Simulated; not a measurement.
# Ho2P2O8, a composed functional: a self-consistent calculation at fixed positions

Program: an electronic-structure code (development build), plane waves with its own PAW datasets. The cell is a known structure type with other elements put in, at an estimated volume. It was generated, and needn't be a real material.

## Input

Lengths are in Å, energies in eV and positions fractional. Keys for the starting density, mixing and convergence are left out.

```yaml
crystal:
  lattice:
    - [-3.44239708, 3.44239708, 3.01817855]
    - [3.44239708, -3.44239708, 3.01817855]
    - [3.44239708, 3.44239708, -3.01817855]
  atoms:
    - { symbol: Ho, position: [0.875, 0.125, 0.75] }
    - { symbol: Ho, position: [0.125, 0.875, 0.25] }
    - { symbol: P, position: [0.625, 0.375, 0.25] }
    - { symbol: P, position: [0.375, 0.625, 0.75] }
    - { symbol: O, position: [0.6399, 0.2139, 0.426] }
    - { symbol: O, position: [0.2139, 0.2879, 0.574] }
    - { symbol: O, position: [0.2879, 0.2139, 0.074] }
    - { symbol: O, position: [0.2139, 0.6399, 0.926] }
    - { symbol: O, position: [0.3601, 0.7861, 0.574] }
    - { symbol: O, position: [0.7861, 0.3601, 0.074] }
    - { symbol: O, position: [0.7121, 0.7861, 0.926] }
    - { symbol: O, position: [0.7861, 0.7121, 0.426] }
kpoints:
  mp_grid: { grid: [4, 4, 4], shift: [0.5, 0.5, 0.5] }
magnetization:
  spin_polarized: false
scf:
  occupations: { method: fermi_dirac, width: 0.0194 }
  lower_state_search: "off"
hamiltonian:
  pseudopotentials: { kind: paw }
  xc: { exchange: { rpw86: 0.26, slater: 0.74 }, correlation: pbe }
basis:
  ecutwfc: 420
```

## Result

- Free energy: -28126.5114 eV per cell, -2343.8760 eV per atom (its zero depends on the PAW datasets)
- Energy extrapolated to zero smearing: -28126.4396 eV per cell
- Valence electrons: 100
- k-points at the start of the run: 11
- Spin: not polarised

Electrons near each atom are the smooth valence density's integral over a sphere (radii in Å: Ho 1.40, P 1.39, O 0.95). The spheres may overlap, only waves up to 11 Å⁻¹ are summed, and the values aren't ionic charges.

| Atom | Electrons |
|---|---|
| Ho 1 | 18.99 |
| Ho 2 | 18.99 |
| P 3 | 9.50 |
| P 4 | 9.50 |
| O 5 | 5.85 |
| O 6 | 5.85 |
| O 7 | 5.85 |
| O 8 | 5.85 |
| O 9 | 5.85 |
| O 10 | 5.85 |
| O 11 | 5.85 |
| O 12 | 5.85 |

Long-wave Fourier components of the smooth valence density, as its integral over the cell times exp(-iG·r), in electrons:

| h k l | d, Å | Re | Im |
|---|---|---|---|
| 0 1 0 | 4.539 | 15.0 | 0.00 |
| 0 1 -1 | 4.539 | -15.0 | 0.00 |
| 1 0 0 | 4.539 | 15.0 | 0.00 |
| 1 0 -1 | 4.539 | 15.0 | 0.00 |
| 1 -1 1 | 3.442 | -41.0 | 0.00 |
| 1 -1 -1 | 3.442 | 41.0 | 0.00 |
| 0 1 1 | 2.743 | 6.59 | 0.00 |
| 0 1 -2 | 2.743 | -6.59 | 0.00 |
| 1 0 1 | 2.743 | -6.59 | 0.00 |
| 1 0 -2 | 2.743 | -6.59 | 0.00 |
| 1 -2 0 | 2.743 | -6.59 | 0.00 |
| 1 -2 1 | 2.743 | -6.59 | 0.00 |
| 2 -1 0 | 2.743 | -6.59 | 0.00 |
| 2 -1 -1 | 2.743 | 6.59 | 0.00 |

This state isn't known to be the ground state.
